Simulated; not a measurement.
# P6Au4, a composed functional: a self-consistent calculation at fixed positions

Program: an electronic-structure code (development build), plane waves with its own PAW datasets. The cell is a crystal's, with a point defect. It was generated, and needn't be a real material.

## Input

Lengths are in Å, energies in eV and positions fractional. Keys for the starting density, mixing and convergence are left out.

```yaml
crystal:
  lattice:
    - [5.895269, -0.056514, 0.041326]
    - [3.017224, -7.467029, 0.141301]
    - [1.451423, 0.0599, -4.423881]
  atoms:
    - { symbol: P, position: [0.153003, 0.809395, 0.977837] }
    - { symbol: Au, position: [0.883428, 0.189838, 0.052534] }
    - { symbol: Au, position: [0.491496, 0.501646, 0.479314] }
    - { symbol: Au, position: [0.974548, 0.513388, 0.531483] }
    - { symbol: P, position: [0.641872, 0.992128, 0.533904] }
    - { symbol: P, position: [0.27132, 0.020913, 0.470113] }
    - { symbol: Au, position: [0.537091, 0.260113, 0.888876] }
    - { symbol: P, position: [0.15886, 0.264293, 0.227572] }
    - { symbol: P, position: [0.390662, 0.814415, 0.199956] }
    - { symbol: P, position: [0.760777, 0.757665, 0.836023] }
kpoints:
  mp_grid: { grid: [4, 3, 4], shift: [0.0, 0.5, 0.5] }
magnetization:
  spin_polarized: false
scf:
  occupations: { method: fermi_dirac }
  lower_state_search: "off"
hamiltonian:
  pseudopotentials: { kind: paw }
  xc:
    exchange: { pbe: { weight: 1.0, kappa: 1.043, mu: 0.1893 } }
    correlation: pbe
basis:
  ecutwfc: 420
```

## Result

- Free energy: -56925.4762 eV per cell, -5692.5476 eV per atom (its zero depends on the PAW datasets)
- Energy extrapolated to zero smearing: -56925.3931 eV per cell
- Valence electrons: 106
- k-points at the start of the run: 24
- Spin: not polarised

Electrons near each atom are the smooth valence density's integral over a sphere (radii in Å: P 1.39, Au 1.40). The spheres may overlap, only waves up to 11 Å⁻¹ are summed, and the values aren't ionic charges.

| Atom | Electrons |
|---|---|
| P 1 | 4.52 |
| Au 2 | 18.18 |
| Au 3 | 17.74 |
| Au 4 | 18.04 |
| P 5 | 4.52 |
| P 6 | 5.16 |
| Au 7 | 18.24 |
| P 8 | 5.20 |
| P 9 | 5.38 |
| P 10 | 4.82 |

Long-wave Fourier components of the smooth valence density, as the integral over the cell of the density times exp(-iG·r), in electrons:

| h k l | d, Å | Re | Im |
|---|---|---|---|
| 0 1 0 | 7.435 | -18.1 | -24.5 |
| 1 1 0 | 5.301 | 13.7 | 3.11 |
| 1 0 0 | 5.203 | -5.10 | 10.8 |
| 0 0 1 | 4.432 | -3.89 | 2.94 |
| 1 0 1 | 4.007 | -3.47 | 1.82 |
| 1 1 1 | 3.986 | 3.18 | -1.37 |
| 0 1 -1 | 3.863 | 26.5 | -16.3 |
| 1 2 0 | 3.768 | 10.4 | -17.6 |
| 0 1 1 | 3.753 | 29.2 | -23.3 |
| 0 2 0 | 3.717 | 0.08 | -6.41 |
| 1 -1 0 | 3.664 | -7.22 | -2.93 |
| 1 -1 1 | 3.197 | 8.39 | 0.47 |
| 1 2 1 | 3.166 | 11.5 | -2.61 |
| 1 1 -1 | 3.014 | 26.5 | 9.68 |

This state isn't known to be the ground state.
